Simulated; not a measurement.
# Be2C, ωPBEh: a self-consistent calculation at fixed positions

Program: an electronic-structure code (development build), plane waves with its own PAW datasets. The cell is strained, with displaced atoms. It was generated, and needn't be a real material.

## Input

Lengths are in Å, energies in eV and positions fractional. Keys for the starting density, mixing and convergence are left out.

```yaml
crystal:
  lattice:
    - [-0.005074, 2.159788, 2.163545]
    - [2.158483, 0.00024, 2.15823]
    - [2.146009, 2.142, 0.012714]
  atoms:
    - { symbol: Be, position: [0.311515, 0.228915, 0.13887] }
    - { symbol: Be, position: [0.685617, 0.854639, 0.760421] }
    - { symbol: C, position: [0.988357, 0.075479, 0.940552] }
kpoints:
  mp_grid: { grid: [4, 4, 5], shift: [0, 0, 0] }
magnetization:
  spin_polarized: false
scf:
  occupations: { method: gaussian, width: 0.0582 }
hamiltonian:
  pseudopotentials: { kind: paw }
  xc: wpbeh
basis:
  ecutwfc: 420
```

## Result

The hybrid ran on the mesh above. Its free energy and density were then corrected to a 7×7×7 mesh, by adding the change that a PBE run showed between the two meshes.

- Free energy: -436.2402 eV per cell, -145.4134 eV per atom (its zero depends on the PAW datasets)
- Valence electrons: 8
- k-points at the start of the run: 42
- Spin: not polarised

Electrons near each atom are the smooth valence density's integral over a sphere (radii in Å: Be 1.31, C 1.06). The spheres may overlap, only waves up to 11 Å⁻¹ are summed, and the values aren't ionic charges.

| Atom | Electrons |
|---|---|
| Be 1 | 3.44 |
| Be 2 | 3.38 |
| C 3 | 4.25 |

Long-wave Fourier components of the smooth valence density, as its integral over the cell times exp(-iG·r), in electrons:

| h k l | d, Å | Re | Im |
|---|---|---|---|
| 1 0 0 | 2.497 | 1.71 | 0.16 |
| 1 1 1 | 2.490 | 1.72 | -0.09 |
| 0 1 0 | 2.489 | 2.10 | -1.00 |
| 0 0 1 | 2.470 | 2.13 | 0.82 |
| 0 1 1 | 2.155 | 1.32 | -0.18 |
| 1 1 0 | 2.155 | 1.03 | -0.52 |
| 1 0 1 | 2.151 | 1.00 | 0.55 |
| 2 1 1 | 1.528 | 0.22 | 0.00 |
| 1 -1 0 | 1.528 | 0.28 | 0.20 |
| 1 2 1 | 1.526 | 0.29 | -0.19 |
| 1 0 -1 | 1.521 | 0.32 | -0.09 |
| 1 1 2 | 1.516 | 0.31 | 0.09 |
| 0 1 -1 | 1.516 | 0.30 | -0.34 |
| 2 0 1 | 1.303 | 0.06 | 0.06 |

This state isn't known to be the ground state.
